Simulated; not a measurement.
# Rb2PtBr6, r2SCAN: a self-consistent calculation at fixed positions

Program: an electronic-structure code (development build), plane waves with its own PAW datasets. The cell is a known structure type with other elements put in, at an estimated volume. It was generated, and needn't be a real material.

## Input

Lengths are in Å, energies in eV and positions fractional. Keys for the starting density, mixing and convergence are left out.

```yaml
crystal:
  lattice:
    - [0.0, 5.175166, 5.175166]
    - [5.175166, 0.0, 5.175166]
    - [5.175166, 5.175166, 0.0]
  atoms:
    - { symbol: Rb, position: [0.25, 0.25, 0.25] }
    - { symbol: Rb, position: [0.75, 0.75, 0.75] }
    - { symbol: Pt, position: [0.0, 0.0, 0.0] }
    - { symbol: Br, position: [0.76, 0.24, 0.24] }
    - { symbol: Br, position: [0.24, 0.76, 0.24] }
    - { symbol: Br, position: [0.24, 0.76, 0.76] }
    - { symbol: Br, position: [0.76, 0.24, 0.76] }
    - { symbol: Br, position: [0.24, 0.24, 0.76] }
    - { symbol: Br, position: [0.76, 0.76, 0.24] }
kpoints:
  mp_grid: { grid: [3, 3, 3], shift: [0.0, 0.0, 0.0] }
magnetization:
  spin_polarized: false
scf:
  occupations: { method: gaussian, width: 0.1739 }
  lower_state_search: "off"
hamiltonian:
  pseudopotentials: { kind: paw }
  xc: r2scan
total_charge: -2
basis:
  ecutwfc: 500
```

## Result

- Free energy: -35849.1137 eV per cell, -3983.2349 eV per atom (its zero depends on the PAW datasets)
- Energy extrapolated to zero smearing: -35849.0678 eV per cell
- Valence electrons: 80
- k-points at the start of the run: 4
- Spin: not polarised

Electrons near each atom are the smooth valence density's integral over a sphere (radii in Å: Rb 1.40, Pt 1.40, Br 1.40). The spheres may overlap, only waves up to 11 Å⁻¹ are summed, and the values aren't ionic charges.

| Atom | Electrons |
|---|---|
| Rb 1 | 7.47 |
| Rb 2 | 7.47 |
| Pt 3 | 17.29 |
| Br 4 | 6.25 |
| Br 5 | 6.25 |
| Br 6 | 6.25 |
| Br 7 | 6.25 |
| Br 8 | 6.25 |
| Br 9 | 6.25 |

Long-wave Fourier components of the smooth valence density, as its integral over the cell times exp(-iG·r), in electrons:

| h k l | d, Å | Re | Im |
|---|---|---|---|
| 0 0 1 | 5.976 | 17.7 | 0.00 |
| 0 1 0 | 5.976 | 17.7 | 0.00 |
| 1 0 0 | 5.976 | 17.7 | 0.00 |
| 1 1 1 | 5.976 | 17.7 | 0.00 |
| 0 1 1 | 5.175 | 12.6 | 0.00 |
| 1 0 1 | 5.175 | 12.6 | 0.00 |
| 1 1 0 | 5.175 | 12.6 | 0.00 |
| 1 2 1 | 3.659 | 15.1 | 0.00 |
| 2 1 1 | 3.659 | 15.1 | 0.00 |
| 0 1 -1 | 3.659 | 15.1 | 0.00 |
| 1 0 -1 | 3.659 | 15.1 | 0.00 |
| 1 1 2 | 3.659 | 15.1 | 0.00 |
| 1 -1 0 | 3.659 | 15.1 | 0.00 |
| 0 1 2 | 3.121 | 10.9 | 0.00 |

This state isn't known to be the ground state.
